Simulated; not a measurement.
# CrO2H, CAM-B3LYP: a self-consistent calculation at fixed positions

Program: an electronic-structure code (development build), plane waves with its own PAW datasets. The cell is strained, with displaced atoms. It was generated, and needn't be a real material.

## Input

Lengths are in Å, energies in eV and positions fractional. Keys for the starting density, mixing and convergence are left out.

```yaml
crystal:
  lattice:
    - [2.986707, 0.081982, -0.007233]
    - [-1.422355, 2.564684, 0.043111]
    - [-0.05822, -1.668466, 4.538944]
  atoms:
    - { symbol: Cr, position: [0.981887, 0.996868, 0.987448], spin: 3.0 }
    - { symbol: O, position: [0.614852, 0.202946, 0.794808] }
    - { symbol: O, position: [0.414416, 0.783236, 0.234675] }
    - { symbol: H, position: [0.523474, 0.987439, 0.47179] }
kpoints:
  mp_grid: { grid: [4, 4, 2], shift: [0, 0, 0] }
magnetization:
  spin_polarized: true
scf:
  occupations: { method: fermi_dirac }
hamiltonian:
  pseudopotentials: { kind: paw }
  xc: cam_b3lyp
basis:
  ecutwfc: 420
```

## Result

The hybrid ran on the mesh above. Its free energy and density were then corrected to a 7×7×4 mesh, by adding the change that a BLYP run showed between the two meshes.

- Free energy: -4540.1232 eV per cell, -1135.0308 eV per atom (its zero depends on the PAW datasets)
- Valence electrons: 27
- k-points at the start of the run: 20
- Spin: collinear
- Total spin moment of the cell: about 3.0 μB

Electrons near each atom are the smooth valence density's integral over a sphere (radii in Å: Cr 1.40, O 0.95, H 0.66). The spheres may overlap, only waves up to 11 Å⁻¹ are summed, and the values aren't ionic charges. The spin moments are the program's own, from other spheres that don't overlap.

| Atom | Electrons | Spin moment, μB |
|---|---|---|
| Cr 1 | 14.07 | 2.33 |
| O 2 | 5.86 | 0.03 |
| O 3 | 5.87 | 0.01 |
| H 4 | 0.81 | 0.01 |

Long-wave Fourier components of the smooth valence density, as the integral over the cell of the density times exp(-iG·r), in electrons:

| h k l | d, Å | Re | Im |
|---|---|---|---|
| 0 0 1 | 4.564 | 12.6 | 0.57 |
| 1 0 0 | 2.608 | 1.33 | 1.65 |
| 0 1 -1 | 2.542 | 0.64 | -1.45 |
| 1 -1 0 | 2.496 | 1.67 | 1.66 |
| 1 0 -1 | 2.464 | 11.7 | 0.18 |
| 0 1 0 | 2.457 | 10.4 | 0.26 |
| 1 -1 1 | 2.357 | 11.5 | 0.47 |
| 0 0 2 | 2.282 | 1.17 | 2.55 |
| 1 0 1 | 2.107 | 2.47 | 2.27 |
| 1 -1 -1 | 2.054 | 2.24 | 0.19 |
| 0 1 -2 | 2.042 | 3.40 | -1.87 |
| 0 1 1 | 1.915 | 11.8 | 0.25 |
| 1 0 -2 | 1.895 | 11.5 | 0.38 |
| 1 -1 2 | 1.840 | 10.4 | -0.19 |

This state isn't known to be the ground state. The atoms' spin moments are those before the correction to the finer mesh. A hybrid can settle in a wrong state on a partly filled d or f shell, so these values are doubtful.
